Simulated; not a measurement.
# TiTeO4, a composed functional: a self-consistent calculation at fixed positions

Program: an electronic-structure code (development build), plane waves with its own PAW datasets. The cell is a known structure type with other elements put in, at an estimated volume. It was generated, and needn't be a real material.

## Input

Lengths are in Å, energies in eV and positions fractional. Keys for the starting density, mixing and convergence are left out.

```yaml
crystal:
  lattice:
    - [-2.63139934, 2.63139934, 3.58087355]
    - [2.63139934, -2.63139934, 3.58087355]
    - [2.63139934, 2.63139934, -3.58087355]
  atoms:
    - { symbol: Ti, position: [0.0, 0.0, 0.0], spin: 1.0 }
    - { symbol: Te, position: [0.25, 0.75, 0.5], spin: 0.0 }
    - { symbol: O, position: [0.368, 0.3899, 0.4979], spin: 0.0 }
    - { symbol: O, position: [0.6101, 0.108, 0.9781], spin: 0.0 }
    - { symbol: O, position: [0.892, 0.8701, 0.5021], spin: 0.0 }
    - { symbol: O, position: [0.1299, 0.632, 0.0219], spin: 0.0 }
kpoints:
  mp_grid: { grid: [4, 4, 5], shift: [0, 0, 0] }
magnetization:
  spin_polarized: true
scf:
  occupations: { method: fermi_dirac }
hamiltonian:
  pseudopotentials: { kind: paw }
  xc: { preset: r2scan0, exx: 0.148 }
basis:
  ecutwfc: 500
```

## Result

- Free energy: -11768.2862 eV per cell, -1961.3810 eV per atom (its zero depends on the PAW datasets)
- Energy extrapolated to zero smearing: -11768.2851 eV per cell
- Valence electrons: 52
- k-points at the start of the run: 42
- Spin: collinear
- Total spin moment of the cell: about 0.0 μB

Electrons near each atom are the smooth valence density's integral over a sphere (radii in Å: Ti 1.40, Te 1.40, O 0.95). The spheres may overlap, only waves up to 11 Å⁻¹ are summed, and the values aren't ionic charges. The spin moments are the program's own, from other spheres that don't overlap.

| Atom | Electrons | Spin moment, μB |
|---|---|---|
| Ti 1 | 10.86 | 0.71 |
| Te 2 | 14.49 | -0.05 |
| O 3 | 5.64 | -0.20 |
| O 4 | 5.64 | -0.20 |
| O 5 | 5.64 | -0.20 |
| O 6 | 5.64 | -0.20 |

Long-wave Fourier components of the smooth valence density, as its integral over the cell times exp(-iG·r), in electrons:

| h k l | d, Å | Re | Im |
|---|---|---|---|
| 0 1 0 | 4.241 | 8.81 | 12.5 |
| 0 1 -1 | 4.241 | 8.81 | -12.5 |
| 1 0 0 | 4.241 | 8.81 | -12.5 |
| 1 0 -1 | 4.241 | 8.81 | 12.5 |
| 0 0 1 | 3.721 | -2.58 | 0.00 |
| 1 -1 0 | 3.721 | -2.58 | 0.00 |
| 1 1 -1 | 3.581 | -3.54 | 0.00 |
| 1 -1 1 | 2.631 | -1.53 | 0.00 |
| 1 -1 -1 | 2.631 | -1.53 | 0.00 |
| 0 2 -1 | 2.580 | 14.5 | -16.0 |
| 1 1 0 | 2.580 | 14.5 | 16.0 |
| 1 1 -2 | 2.580 | 14.5 | 16.0 |
| 2 0 -1 | 2.580 | 14.5 | -16.0 |
| 0 1 1 | 2.236 | 6.81 | -5.94 |

This state isn't known to be the ground state. A hybrid can settle in a wrong state on a partly filled d or f shell, so these values are doubtful.
